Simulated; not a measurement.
# Mn2As4O12, LDA +U: a self-consistent calculation at fixed positions

Program: an electronic-structure code (development build), plane waves with its own PAW datasets. The cell is a known structure type with other elements put in, then strained and with its atoms displaced. It was generated, and needn't be a real material.

## Input

Lengths are in Å, energies in eV and positions fractional. Keys for the starting density, mixing and convergence are left out.

```yaml
crystal:
  lattice:
    - [4.965443, 0.000407, 0.006629]
    - [-2.482365, 4.313863, -0.00574]
    - [0.011873, -0.005017, 8.96106]
  atoms:
    - { symbol: Mn, position: [0.00175, 0.012066, 0.999009], spin: 4.5 }
    - { symbol: Mn, position: [0.965352, 0.971381, 0.497267], spin: -4.5 }
    - { symbol: As, position: [0.333396, 0.677487, 0.258939] }
    - { symbol: As, position: [0.342874, 0.666942, 0.742688] }
    - { symbol: As, position: [0.682935, 0.343322, 0.243431] }
    - { symbol: As, position: [0.677229, 0.344062, 0.75422] }
    - { symbol: O, position: [0.342621, 0.001111, 0.144822] }
    - { symbol: O, position: [0.36745, 0.010739, 0.625296] }
    - { symbol: O, position: [0.017782, 0.366036, 0.131945] }
    - { symbol: O, position: [0.009036, 0.375394, 0.625744] }
    - { symbol: O, position: [0.634195, 0.632746, 0.12082] }
    - { symbol: O, position: [0.648966, 0.631831, 0.629517] }
    - { symbol: O, position: [0.969384, 0.645305, 0.380095] }
    - { symbol: O, position: [0.018734, 0.65766, 0.872188] }
    - { symbol: O, position: [0.633932, 0.989007, 0.368199] }
    - { symbol: O, position: [0.595346, 0.953873, 0.858317] }
    - { symbol: O, position: [0.342871, 0.346736, 0.373058] }
    - { symbol: O, position: [0.375797, 0.377957, 0.862254] }
kpoints:
  mp_grid: { grid: [4, 4, 2], shift: [0.5, 0.0, 0.0] }
magnetization:
  spin_polarized: true
scf:
  occupations: { method: fermi_dirac }
hamiltonian:
  pseudopotentials: { kind: paw }
  xc: lda
  hubbard:
    sites: [{ species: Mn, l: d, u_eff: 2.33 }]
    projectors: all-electron-ortho-atomic
basis:
  ecutwfc: 420
```

## Result

- Free energy: -33429.0164 eV per cell, -1857.1676 eV per atom (its zero depends on the PAW datasets)
- Energy extrapolated to zero smearing: -33429.0038 eV per cell
- Valence electrons: 162
- k-points at the start of the run: 16
- Spin: collinear
- Total spin moment of the cell: about 0.1 μB

Electrons near each atom are the smooth valence density's integral over a sphere (radii in Å: Mn 1.40, As 1.40, O 0.95). The spheres may overlap, only waves up to 11 Å⁻¹ are summed, and the values aren't ionic charges. The spin moments are the program's own, from other spheres that don't overlap.

| Atom | Electrons | Spin moment, μB |
|---|---|---|
| Mn 1 | 14.11 | 4.06 |
| Mn 2 | 14.45 | -3.79 |
| As 3 | 15.19 | -0.01 |
| As 4 | 15.88 | 0.00 |
| As 5 | 15.09 | -0.01 |
| As 6 | 15.20 | 0.00 |
| O 7 | 5.68 | 0.00 |
| O 8 | 5.62 | -0.01 |
| O 9 | 5.68 | -0.01 |
| O 10 | 5.65 | -0.01 |
| O 11 | 5.62 | 0.01 |
| O 12 | 5.74 | -0.02 |
| O 13 | 5.67 | -0.01 |
| O 14 | 5.64 | 0.01 |
| O 15 | 5.71 | -0.02 |
| O 16 | 5.78 | 0.01 |
| O 17 | 5.60 | -0.01 |
| O 18 | 5.73 | 0.01 |

Long-wave Fourier components of the smooth valence density, as its integral over the cell times exp(-iG·r), in electrons:

| h k l | d, Å | Re | Im |
|---|---|---|---|
| 0 0 1 | 8.961 | -1.76 | 0.17 |
| 0 0 2 | 4.481 | -27.2 | 0.44 |
| 0 1 0 | 4.314 | -6.40 | 4.67 |
| 1 0 0 | 4.304 | -5.04 | 1.91 |
| 1 -1 0 | 4.303 | -3.58 | 0.09 |
| 0 1 -1 | 3.889 | 0.85 | -0.93 |
| 0 1 1 | 3.885 | -1.74 | -4.86 |
| 1 -1 1 | 3.884 | -0.10 | 0.27 |
| 1 0 1 | 3.882 | -0.19 | -4.95 |
| 1 0 -1 | 3.877 | -0.08 | 0.15 |
| 1 -1 -1 | 3.875 | 1.18 | -0.85 |
| 0 1 -2 | 3.109 | 42.3 | -0.85 |
| 1 -1 2 | 3.108 | 41.2 | 1.22 |
| 1 0 2 | 3.107 | 41.8 | 1.10 |

This state isn't known to be the ground state.
